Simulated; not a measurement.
# Ge2Au2Y2, a composed functional: a self-consistent calculation at fixed positions

Program: an electronic-structure code (development build), plane waves with its own PAW datasets. The cell is strained, with displaced atoms. It was generated, and needn't be a real material.

## Input

Lengths are in Å, energies in eV and positions fractional. Keys for the starting density, mixing and convergence are left out.

```yaml
crystal:
  lattice:
    - [2.118658, 3.696633, 0.015531]
    - [-2.0643, 3.665249, -0.039909]
    - [0.091879, -0.023326, 7.279364]
  atoms:
    - { symbol: Ge, position: [0.289497, 0.394875, 0.820403] }
    - { symbol: Ge, position: [0.626407, 0.72166, 0.306592] }
    - { symbol: Au, position: [0.351056, 0.334792, 0.248765] }
    - { symbol: Au, position: [0.725396, 0.669754, 0.72526] }
    - { symbol: "Y", position: [0.935973, 0.933984, 0.023697] }
    - { symbol: "Y", position: [0.966042, 0.981183, 0.52907] }
kpoints:
  mp_grid: { grid: [5, 5, 3], shift: [0.5, 0.0, 0.5] }
magnetization:
  spin_polarized: false
scf:
  occupations: { method: gaussian, width: 0.0192 }
  lower_state_search: "off"
hamiltonian:
  pseudopotentials: { kind: paw }
  xc:
    exchange: { pbe: { weight: 1.0, kappa: 1.239, mu: 0.2559 } }
    correlation: { pbe: { weight: 1.0, beta: 0.089 } }
basis:
  ecutwfc: 420
```

## Result

- Free energy: -42780.5364 eV per cell, -7130.0894 eV per atom (its zero depends on the PAW datasets)
- Energy extrapolated to zero smearing: -42780.5362 eV per cell
- Valence electrons: 88
- k-points at the start of the run: 38
- Spin: not polarised

Electrons near each atom are the smooth valence density's integral over a sphere (radii in Å: Ge 1.40, Au 1.40, Y 1.40). The spheres may overlap, only waves up to 11 Å⁻¹ are summed, and the values aren't ionic charges.

| Atom | Electrons |
|---|---|
| Ge 1 | 13.65 |
| Ge 2 | 13.54 |
| Au 3 | 18.30 |
| Au 4 | 18.38 |
| Y 5 | 9.20 |
| Y 6 | 9.14 |

Long-wave Fourier components of the smooth valence density, as the integral over the cell of the density times exp(-iG·r), in electrons:

| h k l | d, Å | Re | Im |
|---|---|---|---|
| 0 0 1 | 7.277 | -1.46 | -0.33 |
| 1 1 0 | 3.681 | -16.1 | 12.3 |
| 1 0 0 | 3.660 | -8.06 | 3.67 |
| 0 0 2 | 3.639 | -29.1 | 6.77 |
| 0 1 0 | 3.613 | -11.5 | 7.52 |
| 1 0 1 | 3.295 | -5.27 | 2.49 |
| 1 1 -1 | 3.293 | -2.88 | 13.3 |
| 1 1 1 | 3.275 | 3.59 | 7.92 |
| 0 1 -1 | 3.270 | 4.06 | -1.40 |
| 1 0 -1 | 3.244 | 7.81 | -17.9 |
| 0 1 1 | 3.203 | -8.63 | -11.2 |
| 1 0 2 | 2.606 | 27.8 | -6.22 |
| 0 1 -2 | 2.597 | 21.5 | 6.92 |
| 1 1 -2 | 2.596 | 26.3 | 7.22 |

This state isn't known to be the ground state.
